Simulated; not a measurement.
# Br6TeCs2, PBE: a self-consistent calculation at fixed positions

Program: an electronic-structure code (development build), plane waves with its own PAW datasets. The cell is a slab in vacuum. It was generated, and needn't be a real material.

## Input

Lengths are in Å, energies in eV and positions fractional. Keys for the starting density, mixing and convergence are left out.

```yaml
crystal:
  lattice:
    - [7.951353, 0.0, 0.0]
    - [3.796554, -6.871982, 0.0]
    - [0.0, 0.0, 22.00515743]
  atoms:
    - { symbol: Br, position: [0.449757, 0.443494, 0.54620059] }
    - { symbol: Br, position: [0.290992, 0.774174, 0.38627308] }
    - { symbol: Br, position: [0.818934, 0.769155, 0.39760256] }
    - { symbol: Br, position: [0.972044, 0.431281, 0.55116654] }
    - { symbol: Br, position: [0.772815, 0.315939, 0.39332454] }
    - { symbol: Br, position: [0.464843, 0.939179, 0.54813314] }
    - { symbol: Te, position: [0.27739, 0.279155, 0.61372692] }
    - { symbol: Cs, position: [0.305231, 0.259796, 0.39255637] }
    - { symbol: Cs, position: [0.956067, 0.925162, 0.54982746] }
kpoints:
  mp_grid: { grid: [3, 3, 1], shift: [0.5, 0.0, 0.0] }
magnetization:
  spin_polarized: false
scf:
  occupations: { method: fermi_dirac }
  lower_state_search: "off"
hamiltonian:
  pseudopotentials: { kind: paw }
  xc: pbe
efield:
  axis: 3
  dipole_correction: true
basis:
  ecutwfc: 420
```

## Result

- Free energy: -35025.6451 eV per cell, -3891.7383 eV per atom (its zero depends on the PAW datasets)
- Energy extrapolated to zero smearing: -35025.4334 eV per cell
- Valence electrons: 76
- k-points at the start of the run: 5
- Spin: not polarised

Electrons near each atom are the smooth valence density's integral over a sphere (radii in Å: Br 1.40, Te 1.40, Cs 1.40). The spheres may overlap, only waves up to 11 Å⁻¹ are summed, and the values aren't ionic charges.

| Atom | Electrons |
|---|---|
| Br 1 | 5.96 |
| Br 2 | 5.87 |
| Br 3 | 5.87 |
| Br 4 | 5.99 |
| Br 5 | 5.86 |
| Br 6 | 5.96 |
| Te 7 | 13.92 |
| Cs 8 | 6.67 |
| Cs 9 | 6.67 |

Long-wave Fourier components of the smooth valence density, as the integral over the cell of the density times exp(-iG·r), in electrons:

| h k l | d, Å | Re | Im |
|---|---|---|---|
| 0 0 1 | 22.005 | -63.0 | 0.63 |
| 0 0 2 | 11.003 | 31.0 | -3.62 |
| 0 0 3 | 7.335 | 3.64 | 9.19 |
| 1 0 0 | 6.960 | -1.93 | -15.0 |
| 0 1 0 | 6.872 | -3.05 | -13.3 |
| 1 1 0 | 6.804 | -13.9 | 6.76 |
| 1 0 1 | 6.636 | 9.49 | 10.3 |
| 1 0 -1 | 6.636 | -6.92 | 11.7 |
| 0 1 1 | 6.560 | 10.7 | 9.12 |
| 0 1 -1 | 6.560 | -6.33 | 10.7 |
| 1 1 1 | 6.501 | 7.13 | -14.0 |
| 1 1 -1 | 6.501 | 14.1 | 2.96 |
| 1 0 2 | 5.882 | -12.1 | -0.55 |
| 1 0 -2 | 5.882 | 12.5 | -2.59 |

This state isn't known to be the ground state.
